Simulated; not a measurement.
# Ag4Sn2Li2, r2SCAN: a self-consistent calculation at fixed positions

Program: an electronic-structure code (development build), plane waves with its own PAW datasets. The cell is strained, with displaced atoms. It was generated, and needn't be a real material.

## Input

Lengths are in Å, energies in eV and positions fractional. Keys for the starting density, mixing and convergence are left out.

```yaml
crystal:
  lattice:
    - [-3.193219, -0.000249, 3.194641]
    - [3.192591, 0.001066, 3.194013]
    - [0.001315, 6.390425, 0.000818]
  atoms:
    - { symbol: Ag, position: [0.035444, 0.495351, 0.239838] }
    - { symbol: Ag, position: [0.564275, 0.990208, 0.740727] }
    - { symbol: Ag, position: [0.986405, 0.42902, 0.760825] }
    - { symbol: Ag, position: [0.511786, 0.96426, 0.226557] }
    - { symbol: Sn, position: [0.996092, 0.948707, 0.531106] }
    - { symbol: Sn, position: [0.473686, 0.481896, 0.030691] }
    - { symbol: Li, position: [0.993851, 0.974067, 0.025792] }
    - { symbol: Li, position: [0.48831, 0.471561, 0.525913] }
kpoints:
  mp_grid: { grid: [4, 4, 3], shift: [0.5, 0.5, 0.5] }
magnetization:
  spin_polarized: false
scf:
  occupations: { method: fermi_dirac }
  lower_state_search: "off"
hamiltonian:
  pseudopotentials: { kind: paw }
  xc: r2scan
basis:
  ecutwfc: 500
```

## Result

- Free energy: -42902.8752 eV per cell, -5362.8594 eV per atom (its zero depends on the PAW datasets)
- Energy extrapolated to zero smearing: -42902.8317 eV per cell
- Valence electrons: 110
- k-points at the start of the run: 24
- Spin: not polarised

Electrons near each atom are the smooth valence density's integral over a sphere (radii in Å: Ag 1.40, Sn 1.40, Li 1.40). The spheres may overlap, only waves up to 11 Å⁻¹ are summed, and the values aren't ionic charges.

| Atom | Electrons |
|---|---|
| Ag 1 | 18.32 |
| Ag 2 | 18.34 |
| Ag 3 | 18.27 |
| Ag 4 | 18.28 |
| Sn 5 | 12.54 |
| Sn 6 | 12.60 |
| Li 7 | 2.98 |
| Li 8 | 2.84 |

Long-wave Fourier components of the smooth valence density, as the integral over the cell of the density times exp(-iG·r), in electrons:

| h k l | d, Å | Re | Im |
|---|---|---|---|
| 0 0 1 | 6.390 | 3.80 | 0.19 |
| 1 0 0 | 4.517 | 1.01 | 3.62 |
| 0 1 0 | 4.516 | 0.65 | -0.63 |
| 0 1 1 | 3.689 | -7.36 | 1.39 |
| 1 0 -1 | 3.689 | -4.67 | -6.09 |
| 1 0 1 | 3.688 | -23.3 | 2.44 |
| 0 1 -1 | 3.687 | -22.1 | -8.12 |
| 0 0 2 | 3.195 | -32.3 | -13.1 |
| 1 1 0 | 3.194 | -29.7 | 4.53 |
| 1 -1 0 | 3.193 | -28.9 | 15.3 |
| 1 1 1 | 2.857 | 0.11 | 0.55 |
| 1 1 -1 | 2.857 | -4.89 | -3.26 |
| 1 -1 -1 | 2.857 | 0.40 | 2.30 |
| 1 -1 1 | 2.856 | -4.93 | 4.32 |

This state isn't known to be the ground state.
